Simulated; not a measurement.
# K2Ho2S4, PBE: a self-consistent calculation at fixed positions

Program: an electronic-structure code (development build), plane waves with its own PAW datasets. The cell is strained, with displaced atoms. It was generated, and needn't be a real material.

## Input

Lengths are in Å, energies in eV and positions fractional. Keys for the starting density, mixing and convergence are left out.

```yaml
crystal:
  lattice:
    - [6.078721, 3.574664, -0.061025]
    - [-2.017857, 3.560144, -0.072775]
    - [2.036926, 1.044891, 7.153793]
  atoms:
    - { symbol: K, position: [0.026847, 0.951202, 0.96165] }
    - { symbol: K, position: [0.455936, 0.484227, 0.989821] }
    - { symbol: Ho, position: [0.986696, 0.520766, 0.494693] }
    - { symbol: Ho, position: [0.51662, 0.0469, 0.445718] }
    - { symbol: S, position: [0.268583, 0.504459, 0.694194] }
    - { symbol: S, position: [0.75393, 0.107296, 0.691267] }
    - { symbol: S, position: [0.187466, 0.968034, 0.2672] }
    - { symbol: S, position: [0.707995, 0.449114, 0.296191] }
kpoints:
  mp_grid: { grid: [3, 5, 3], shift: [0.0, 0.5, 0.5] }
magnetization:
  spin_polarized: false
scf:
  occupations: { method: fermi_dirac }
  lower_state_search: "off"
hamiltonian:
  pseudopotentials: { kind: paw }
  xc: pbe
basis:
  ecutwfc: 420
```

## Result

- Free energy: -29329.6737 eV per cell, -3666.2092 eV per atom (its zero depends on the PAW datasets)
- Energy extrapolated to zero smearing: -29328.9886 eV per cell
- Valence electrons: 84
- k-points at the start of the run: 23
- Spin: not polarised

Electrons near each atom are the smooth valence density's integral over a sphere (radii in Å: K 1.40, Ho 1.40, S 1.32). The spheres may overlap, only waves up to 11 Å⁻¹ are summed, and the values aren't ionic charges.

| Atom | Electrons |
|---|---|
| K 1 | 7.90 |
| K 2 | 7.89 |
| Ho 3 | 18.90 |
| Ho 4 | 19.06 |
| S 5 | 5.32 |
| S 6 | 5.35 |
| S 7 | 5.35 |
| S 8 | 5.54 |

Long-wave Fourier components of the smooth valence density, as the integral over the cell of the density times exp(-iG·r), in electrons:

| h k l | d, Å | Re | Im |
|---|---|---|---|
| 0 0 1 | 7.170 | -27.3 | -4.99 |
| 1 0 0 | 6.734 | 0.39 | 0.29 |
| 1 0 1 | 5.850 | 0.39 | -1.89 |
| 1 0 -1 | 4.311 | -1.70 | -11.8 |
| 0 1 0 | 4.090 | -1.57 | -4.21 |
| 1 0 2 | 3.645 | 1.06 | -6.12 |
| 0 1 -1 | 3.609 | 1.94 | 8.71 |
| 0 0 2 | 3.585 | 26.0 | 12.0 |
| 1 1 0 | 3.537 | -10.9 | 9.76 |
| 0 1 1 | 3.499 | 1.50 | -0.03 |
| 2 0 1 | 3.469 | -20.3 | -2.76 |
| 1 -1 0 | 3.456 | -19.5 | -8.17 |
| 2 0 0 | 3.367 | 27.2 | -2.55 |
| 1 -1 1 | 3.363 | 26.4 | 8.24 |

This state isn't known to be the ground state. Spin polarisation was switched off, and a magnetic state may lie much lower.
